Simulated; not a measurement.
# Th2Mg4, PBE0: a self-consistent calculation at fixed positions

Program: an electronic-structure code (development build), plane waves with its own PAW datasets. The cell is strained, with displaced atoms. It was generated, and needn't be a real material.

## Input

Lengths are in Å, energies in eV and positions fractional. Keys for the starting density, mixing and convergence are left out.

```yaml
crystal:
  lattice:
    - [-0.009132, 4.270934, 4.249591]
    - [4.380861, -0.067307, 4.307766]
    - [4.359224, 4.307471, -0.045669]
  atoms:
    - { symbol: Th, position: [0.027031, 0.025011, 0.014909] }
    - { symbol: Th, position: [0.160483, 0.266745, 0.267499] }
    - { symbol: Mg, position: [0.643247, 0.662132, 0.625623] }
    - { symbol: Mg, position: [0.137065, 0.652481, 0.609687] }
    - { symbol: Mg, position: [0.609448, 0.607687, 0.09519] }
    - { symbol: Mg, position: [0.653413, 0.115153, 0.657223] }
kpoints:
  mp_grid: { grid: [3, 2, 2], shift: [0, 0, 0] }
magnetization:
  spin_polarized: false
scf:
  occupations: { method: fermi_dirac }
hamiltonian:
  pseudopotentials: { kind: paw }
  xc: pbe0
basis:
  ecutwfc: 420
```

## Result

The hybrid ran on the mesh above. Its free energy and density were then corrected to a 4×4×4 mesh, by adding the change that a PBE run showed between the two meshes.

- Free energy: -34160.9041 eV per cell, -5693.4840 eV per atom (its zero depends on the PAW datasets)
- Valence electrons: 64
- k-points at the start of the run: 8
- Spin: not polarised

Electrons near each atom are the smooth valence density's integral over a sphere (radii in Å: Th 1.40, Mg 1.40). The spheres may overlap, only waves up to 11 Å⁻¹ are summed, and the values aren't ionic charges.

| Atom | Electrons |
|---|---|
| Th 1 | 8.46 |
| Th 2 | 8.47 |
| Mg 3 | 8.97 |
| Mg 4 | 8.96 |
| Mg 5 | 9.02 |
| Mg 6 | 9.00 |

Long-wave Fourier components of the smooth valence density, as its integral over the cell times exp(-iG·r), in electrons:

| h k l | d, Å | Re | Im |
|---|---|---|---|
| 0 1 0 | 5.060 | -2.89 | 5.17 |
| 0 0 1 | 5.027 | -3.51 | 5.55 |
| 1 0 0 | 4.969 | 0.39 | 4.96 |
| 1 1 1 | 4.955 | -5.80 | -9.30 |
| 0 1 1 | 4.375 | -3.88 | -0.41 |
| 1 0 1 | 4.322 | -6.09 | -4.39 |
| 1 1 0 | 4.301 | 2.23 | -4.79 |
| 0 1 -1 | 3.086 | 7.48 | -5.08 |
| 1 -1 0 | 3.085 | 7.10 | 4.17 |
| 1 2 1 | 3.071 | 6.94 | 5.82 |
| 1 1 2 | 3.064 | 7.56 | -6.36 |
| 1 0 -1 | 3.063 | 6.80 | 3.30 |
| 2 1 1 | 3.012 | 4.41 | 5.59 |
| 0 2 1 | 2.644 | 18.0 | 5.18 |

This state isn't known to be the ground state.
